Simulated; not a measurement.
# K2B8Sb6, a composed functional: a self-consistent calculation at fixed positions

Program: an electronic-structure code (development build), plane waves with its own PAW datasets. The cell is a known structure type with other elements put in, at an estimated volume. It was generated, and needn't be a real material.

## Input

Lengths are in Å, energies in eV and positions fractional. Keys for the starting density, mixing and convergence are left out.

```yaml
crystal:
  lattice:
    - [4.371928, 0.0, 0.0]
    - [2.185964, -7.209248, 0.0]
    - [0.0, 0.0, -12.336576]
  atoms:
    - { symbol: K, position: [0.82448, 0.35104, 0.75] }
    - { symbol: K, position: [0.17552, 0.64896, 0.25] }
    - { symbol: B, position: [0.17988, 0.64024, 0.94452] }
    - { symbol: B, position: [0.82012, 0.35976, 0.44452] }
    - { symbol: B, position: [0.82012, 0.35976, 0.05548] }
    - { symbol: B, position: [0.17988, 0.64024, 0.55548] }
    - { symbol: B, position: [0.53551, 0.92898, 0.87234] }
    - { symbol: B, position: [0.46449, 0.07102, 0.37234] }
    - { symbol: B, position: [0.46449, 0.07102, 0.12766] }
    - { symbol: B, position: [0.53551, 0.92898, 0.62766] }
    - { symbol: Sb, position: [0.36512, 0.26976, 0.94564] }
    - { symbol: Sb, position: [0.63488, 0.73024, 0.44564] }
    - { symbol: Sb, position: [0.63488, 0.73024, 0.05436] }
    - { symbol: Sb, position: [0.36512, 0.26976, 0.55436] }
    - { symbol: Sb, position: [0.08984, 0.82032, 0.75] }
    - { symbol: Sb, position: [0.91016, 0.17968, 0.25] }
kpoints:
  mp_grid: { grid: [4, 3, 2], shift: [0.0, 0.5, 0.0] }
magnetization:
  spin_polarized: false
scf:
  occupations: { method: fermi_dirac }
  lower_state_search: "off"
hamiltonian:
  pseudopotentials: { kind: paw }
  xc: { exchange: r2scan, correlation: pbe }
basis:
  ecutwfc: 500
```

## Result

- Free energy: -43308.3749 eV per cell, -2706.7734 eV per atom (its zero depends on the PAW datasets)
- Energy extrapolated to zero smearing: -43308.2735 eV per cell
- Valence electrons: 132
- k-points at the start of the run: 14
- Spin: not polarised

Electrons near each atom are the smooth valence density's integral over a sphere (radii in Å: K 1.40, B 1.15, Sb 1.40). The spheres may overlap, only waves up to 11 Å⁻¹ are summed, and the values aren't ionic charges.

| Atom | Electrons |
|---|---|
| K 1 | 7.85 |
| K 2 | 7.85 |
| B 3 | 2.16 |
| B 4 | 2.16 |
| B 5 | 2.16 |
| B 6 | 2.16 |
| B 7 | 2.13 |
| B 8 | 2.13 |
| B 9 | 2.13 |
| B 10 | 2.13 |
| Sb 11 | 13.00 |
| Sb 12 | 13.00 |
| Sb 13 | 13.00 |
| Sb 14 | 13.00 |
| Sb 15 | 12.90 |
| Sb 16 | 12.90 |

Long-wave Fourier components of the smooth valence density, as its integral over the cell times exp(-iG·r), in electrons:

| h k l | d, Å | Re | Im |
|---|---|---|---|
| 0 1 0 | 7.209 | -1.68 | 0.00 |
| 0 1 1 | 6.224 | 0.27 | 0.00 |
| 0 1 -1 | 6.224 | -0.27 | 0.00 |
| 0 0 2 | 6.168 | 6.55 | 0.00 |
| 0 1 2 | 4.687 | -11.0 | 0.00 |
| 0 1 -2 | 4.687 | -11.0 | 0.00 |
| 1 0 0 | 4.184 | -9.08 | 0.00 |
| 1 1 0 | 4.184 | -9.08 | 0.00 |
| 1 0 1 | 3.962 | 12.5 | 0.00 |
| 1 0 -1 | 3.962 | -12.5 | 0.00 |
| 1 1 1 | 3.962 | -12.5 | 0.00 |
| 1 1 -1 | 3.962 | 12.5 | 0.00 |
| 0 2 0 | 3.605 | -52.6 | 0.00 |
| 0 1 3 | 3.572 | 36.9 | 0.00 |

This state isn't known to be the ground state.
